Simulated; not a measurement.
# V2Te2, PBE: a self-consistent calculation at fixed positions

Program: an electronic-structure code (development build), plane waves with its own PAW datasets. The cell is a known structure type with other elements put in, at an estimated volume. It was generated, and needn't be a real material.

## Input

Lengths are in Å, energies in eV and positions fractional. Keys for the starting density, mixing and convergence are left out.

```yaml
crystal:
  lattice:
    - [2.97648671, 2.97648671, 0.0]
    - [-2.97648671, 2.97648671, 0.0]
    - [0.0, 0.0, 5.95297342]
  atoms:
    - { symbol: V, position: [0.0, 0.0, 0.0], spin: 3.0 }
    - { symbol: V, position: [0.5, 0.5, 0.5], spin: -3.0 }
    - { symbol: Te, position: [0.0, 0.0, 0.5] }
    - { symbol: Te, position: [0.5, 0.5, 0.0] }
kpoints:
  mp_grid: { grid: [4, 4, 3], shift: [0.5, 0.5, 0.5] }
magnetization:
  spin_polarized: true
scf:
  occupations: { method: fermi_dirac, width: 0.0243 }
hamiltonian:
  pseudopotentials: { kind: paw }
  xc: pbe
basis:
  ecutwfc: 420
```

## Result

- Free energy: -19784.4667 eV per cell, -4946.1167 eV per atom (its zero depends on the PAW datasets)
- Energy extrapolated to zero smearing: -19784.4665 eV per cell
- Valence electrons: 58
- k-points at the start of the run: 6
- Spin: collinear
- Total spin moment of the cell: about 0.0 μB

Electrons near each atom are the smooth valence density's integral over a sphere (radii in Å: V 1.40, Te 1.40). The spheres may overlap, only waves up to 11 Å⁻¹ are summed, and the values aren't ionic charges. The spin moments are the program's own, from other spheres that don't overlap.

| Atom | Electrons | Spin moment, μB |
|---|---|---|
| V 1 | 11.70 | 2.61 |
| V 2 | 11.70 | -2.61 |
| Te 3 | 14.16 | 0.02 |
| Te 4 | 14.16 | -0.02 |

Long-wave Fourier components of the smooth valence density, as the integral over the cell of the density times exp(-iG·r), in electrons:

| h k l | d, Å | Re | Im |
|---|---|---|---|
| 0 1 1 | 3.437 | -2.80 | 0.00 |
| 0 1 -1 | 3.437 | -2.80 | 0.00 |
| 1 0 1 | 3.437 | -2.80 | 0.00 |
| 1 0 -1 | 3.437 | -2.80 | 0.00 |
| 0 0 2 | 2.977 | 35.1 | 0.00 |
| 1 1 0 | 2.977 | 35.1 | 0.00 |
| 1 -1 0 | 2.977 | 35.1 | 0.00 |
| 0 2 0 | 2.105 | 25.1 | 0.00 |
| 1 1 2 | 2.105 | 25.1 | 0.00 |
| 1 1 -2 | 2.105 | 25.1 | 0.00 |
| 1 -1 2 | 2.105 | 25.1 | 0.00 |
| 1 -1 -2 | 2.105 | 25.1 | 0.00 |
| 2 0 0 | 2.105 | 25.1 | 0.00 |
| 0 1 3 | 1.795 | -0.04 | 0.00 |

This state isn't known to be the ground state.
